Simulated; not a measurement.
# Pb2V2O6, r2SCAN: a self-consistent calculation at fixed positions

Program: an electronic-structure code (development build), plane waves with its own PAW datasets. The cell is a known structure type with other elements put in, at an estimated volume. It was generated, and needn't be a real material.

## Input

Lengths are in Å, energies in eV and positions fractional. Keys for the starting density, mixing and convergence are left out.

```yaml
crystal:
  lattice:
    - [3.89889031, 3.89889031, 0.0]
    - [3.89889031, -3.89889031, 0.0]
    - [0.0, 0.0, 3.97682065]
  atoms:
    - { symbol: Pb, position: [0.0, 0.0, 0.0] }
    - { symbol: Pb, position: [0.5, 0.5, 0.0] }
    - { symbol: V, position: [0.0, 0.5, 0.523], spin: -1.37 }
    - { symbol: V, position: [0.5, 0.0, 0.523], spin: -1.37 }
    - { symbol: O, position: [0.0, 0.5, 0.066] }
    - { symbol: O, position: [0.5, 0.0, 0.066] }
    - { symbol: O, position: [0.25, 0.25, 0.567] }
    - { symbol: O, position: [0.75, 0.75, 0.567] }
    - { symbol: O, position: [0.25, 0.75, 0.567] }
    - { symbol: O, position: [0.75, 0.25, 0.567] }
kpoints:
  mp_grid: { grid: [3, 3, 5], shift: [0.5, 0.5, 0.5] }
magnetization:
  spin_polarized: true
scf:
  occupations: { method: fermi_dirac }
  lower_state_search: "off"
hamiltonian:
  pseudopotentials: { kind: paw }
  xc: r2scan
total_charge: -1
basis:
  ecutwfc: 500
```

## Result

- Free energy: -33080.0871 eV per cell, -3308.0087 eV per atom (its zero depends on the PAW datasets)
- Valence electrons: 91
- Spin: collinear
- Total spin moment of the cell: about -3.0 μB

Electrons near each atom are the smooth valence density's integral over a sphere (radii in Å: Pb 1.40, V 1.40, O 0.95). The spheres may overlap, only waves up to 11 Å⁻¹ are summed, and the values aren't ionic charges. The spin moments are the program's own, from other spheres that don't overlap.

| Atom | Electrons | Spin moment, μB |
|---|---|---|
| Pb 1 | 11.86 | 0.00 |
| Pb 2 | 11.86 | 0.00 |
| V 3 | 13.32 | -1.11 |
| V 4 | 13.32 | -1.11 |
| O 5 | 5.76 | 0.03 |
| O 6 | 5.76 | 0.03 |
| O 7 | 5.77 | 0.01 |
| O 8 | 5.77 | 0.01 |
| O 9 | 5.77 | 0.01 |
| O 10 | 5.77 | 0.01 |

Long-wave Fourier components of the smooth valence density, as its integral over the cell times exp(-iG·r), in electrons:

| h k l | d, Å | Re | Im |
|---|---|---|---|
| 0 0 1 | 3.977 | -9.93 | 7.00 |
| 1 1 0 | 3.899 | -10.9 | 0.00 |
| 1 -1 0 | 3.899 | -10.9 | 0.00 |
| 1 1 1 | 2.784 | 21.3 | 1.21 |
| 1 1 -1 | 2.784 | 21.3 | -1.21 |
| 1 -1 1 | 2.784 | 21.3 | 1.21 |
| 1 -1 -1 | 2.784 | 21.3 | -1.21 |
| 0 2 0 | 2.757 | 20.5 | 0.00 |
| 2 0 0 | 2.757 | 20.5 | 0.00 |
| 0 2 1 | 2.266 | 17.2 | -6.94 |
| 0 2 -1 | 2.266 | 17.2 | 6.94 |
| 2 0 1 | 2.266 | 17.2 | -6.94 |
| 2 0 -1 | 2.266 | 17.2 | 6.94 |
| 0 0 2 | 1.988 | 31.6 | -16.8 |

This state isn't known to be the ground state.
